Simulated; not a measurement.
# S4O11, PBE: a self-consistent calculation at fixed positions

Program: an electronic-structure code (development build), plane waves with its own PAW datasets. The cell is a crystal's, with a point defect. It was generated, and needn't be a real material.

## Input

Lengths are in Å, energies in eV and positions fractional. Keys for the starting density, mixing and convergence are left out.

```yaml
crystal:
  lattice:
    - [6.216733, 0.057614, -0.00245]
    - [0.037728, 4.140013, -0.024474]
    - [3.046509, -0.024528, 8.77835]
  atoms:
    - { symbol: S, position: [0.876679, 0.017585, 0.287943] }
    - { symbol: S, position: [0.635309, 0.522165, 0.208777] }
    - { symbol: S, position: [0.128263, 0.996143, 0.715691] }
    - { symbol: S, position: [0.373074, 0.500183, 0.790566] }
    - { symbol: O, position: [0.834595, 0.256719, 0.165303] }
    - { symbol: O, position: [0.654886, 0.777147, 0.328492] }
    - { symbol: O, position: [0.174335, 0.719983, 0.830774] }
    - { symbol: O, position: [0.349258, 0.232159, 0.669103] }
    - { symbol: O, position: [0.85488, 0.202783, 0.427115] }
    - { symbol: O, position: [0.655418, 0.69319, 0.071561] }
    - { symbol: O, position: [0.179686, 0.824025, 0.562447] }
    - { symbol: O, position: [0.319853, 0.301414, 0.939563] }
    - { symbol: O, position: [0.0834, 0.824147, 0.200796] }
    - { symbol: O, position: [0.414014, 0.348204, 0.300737] }
    - { symbol: O, position: [0.924715, 0.150326, 0.793513] }
kpoints:
  mp_grid: { grid: [3, 4, 2], shift: [0.0, 0.0, 0.5] }
magnetization:
  spin_polarized: false
scf:
  occupations: { method: fermi_dirac, width: 0.0509 }
  lower_state_search: "off"
hamiltonian:
  pseudopotentials: { kind: paw }
  xc: pbe
basis:
  ecutwfc: 420
```

## Result

- Free energy: -9835.1616 eV per cell, -655.6774 eV per atom (its zero depends on the PAW datasets)
- Energy extrapolated to zero smearing: -9835.1616 eV per cell
- Valence electrons: 90
- k-points at the start of the run: 12
- Spin: not polarised

Electrons near each atom are the smooth valence density's integral over a sphere (radii in Å: S 1.32, O 0.95). The spheres may overlap, only waves up to 11 Å⁻¹ are summed, and the values aren't ionic charges.

| Atom | Electrons |
|---|---|
| S 1 | 8.90 |
| S 2 | 9.16 |
| S 3 | 9.11 |
| S 4 | 7.95 |
| O 5 | 5.98 |
| O 6 | 5.95 |
| O 7 | 6.09 |
| O 8 | 5.91 |
| O 9 | 5.83 |
| O 10 | 5.90 |
| O 11 | 5.76 |
| O 12 | 5.73 |
| O 13 | 5.79 |
| O 14 | 5.71 |
| O 15 | 5.98 |

Long-wave Fourier components of the smooth valence density, as its integral over the cell times exp(-iG·r), in electrons:

| h k l | d, Å | Re | Im |
|---|---|---|---|
| 0 0 1 | 8.779 | 2.08 | -6.13 |
| 1 0 0 | 5.873 | 4.35 | -4.40 |
| 1 0 1 | 5.846 | 25.2 | 4.99 |
| 0 0 2 | 4.389 | -22.4 | 2.69 |
| 1 0 -1 | 4.277 | -27.5 | -2.83 |
| 1 0 2 | 4.246 | -3.50 | -0.41 |
| 0 1 0 | 4.139 | 2.86 | -4.10 |
| 0 1 -1 | 3.761 | -12.5 | -1.24 |
| 0 1 1 | 3.727 | -3.93 | 4.36 |
| 1 1 0 | 3.418 | 18.5 | 3.01 |
| 1 1 1 | 3.400 | -7.63 | -0.18 |
| 1 -1 1 | 3.357 | 7.06 | -2.18 |
| 1 -1 0 | 3.350 | 14.2 | 0.01 |
| 2 0 1 | 3.108 | -4.92 | -5.21 |

This state isn't known to be the ground state.
